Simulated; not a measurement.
# BiRbF6, PBE: a self-consistent calculation at fixed positions

Program: an electronic-structure code (development build), plane waves with its own PAW datasets. The cell is disordered. It was generated, and needn't be a real material.

## Input

Lengths are in Å, energies in eV and positions fractional. Keys for the starting density, mixing and convergence are left out.

```yaml
crystal:
  lattice:
    - [5.187092, 0.140458, 0.848079]
    - [-0.36862, 5.252431, -0.985332]
    - [-0.623297, -0.131869, 5.179148]
  atoms:
    - { symbol: Bi, position: [0.438008, 0.233152, 0.723861] }
    - { symbol: Rb, position: [0.816628, 0.932159, 0.138209] }
    - { symbol: F, position: [0.19489, 0.589154, 0.304645] }
    - { symbol: F, position: [0.120657, 0.84805, 0.600675] }
    - { symbol: F, position: [0.573872, 0.43132, 0.187819] }
    - { symbol: F, position: [0.292468, 0.250206, 0.277625] }
    - { symbol: F, position: [0.487691, 0.702882, 0.658372] }
    - { symbol: F, position: [0.302399, 0.66096, 0.971213] }
kpoints:
  mp_grid: { grid: [4, 4, 4], shift: [0.0, 0.0, 0.0] }
magnetization:
  spin_polarized: false
scf:
  occupations: { method: fermi_dirac }
  lower_state_search: "off"
hamiltonian:
  pseudopotentials: { kind: paw }
  xc: pbe
basis:
  ecutwfc: 420
```

## Result

- Free energy: -20504.5788 eV per cell, -2563.0723 eV per atom (its zero depends on the PAW datasets)
- Energy extrapolated to zero smearing: -20504.4401 eV per cell
- Valence electrons: 66
- k-points at the start of the run: 36
- Spin: not polarised

Electrons near each atom are the smooth valence density's integral over a sphere (radii in Å: Bi 1.40, Rb 1.40, F 0.96). The spheres may overlap, only waves up to 11 Å⁻¹ are summed, and the values aren't ionic charges.

| Atom | Electrons |
|---|---|
| Bi 1 | 12.29 |
| Rb 2 | 7.45 |
| F 3 | 6.47 |
| F 4 | 6.55 |
| F 5 | 6.60 |
| F 6 | 6.59 |
| F 7 | 6.57 |
| F 8 | 6.51 |

Long-wave Fourier components of the smooth valence density, as its integral over the cell times exp(-iG·r), in electrons:

| h k l | d, Å | Re | Im |
|---|---|---|---|
| 1 0 0 | 5.242 | -17.0 | -18.8 |
| 0 1 0 | 5.239 | -5.74 | 2.80 |
| 0 0 1 | 5.112 | -0.85 | -1.99 |
| 0 1 -1 | 4.082 | 0.44 | -7.27 |
| 1 -1 0 | 3.831 | 8.34 | -3.83 |
| 1 0 1 | 3.712 | 0.76 | -2.67 |
| 1 0 -1 | 3.610 | -4.34 | 13.7 |
| 1 1 0 | 3.592 | 10.8 | 17.0 |
| 0 1 1 | 3.344 | -5.98 | 6.69 |
| 1 -1 1 | 3.341 | 6.23 | 1.75 |
| 1 1 -1 | 3.113 | -2.86 | 1.62 |
| 1 -1 -1 | 2.849 | -4.94 | 10.2 |
| 1 1 1 | 2.791 | 8.58 | 3.73 |
| 2 0 0 | 2.621 | -1.22 | 1.28 |

This state isn't known to be the ground state.
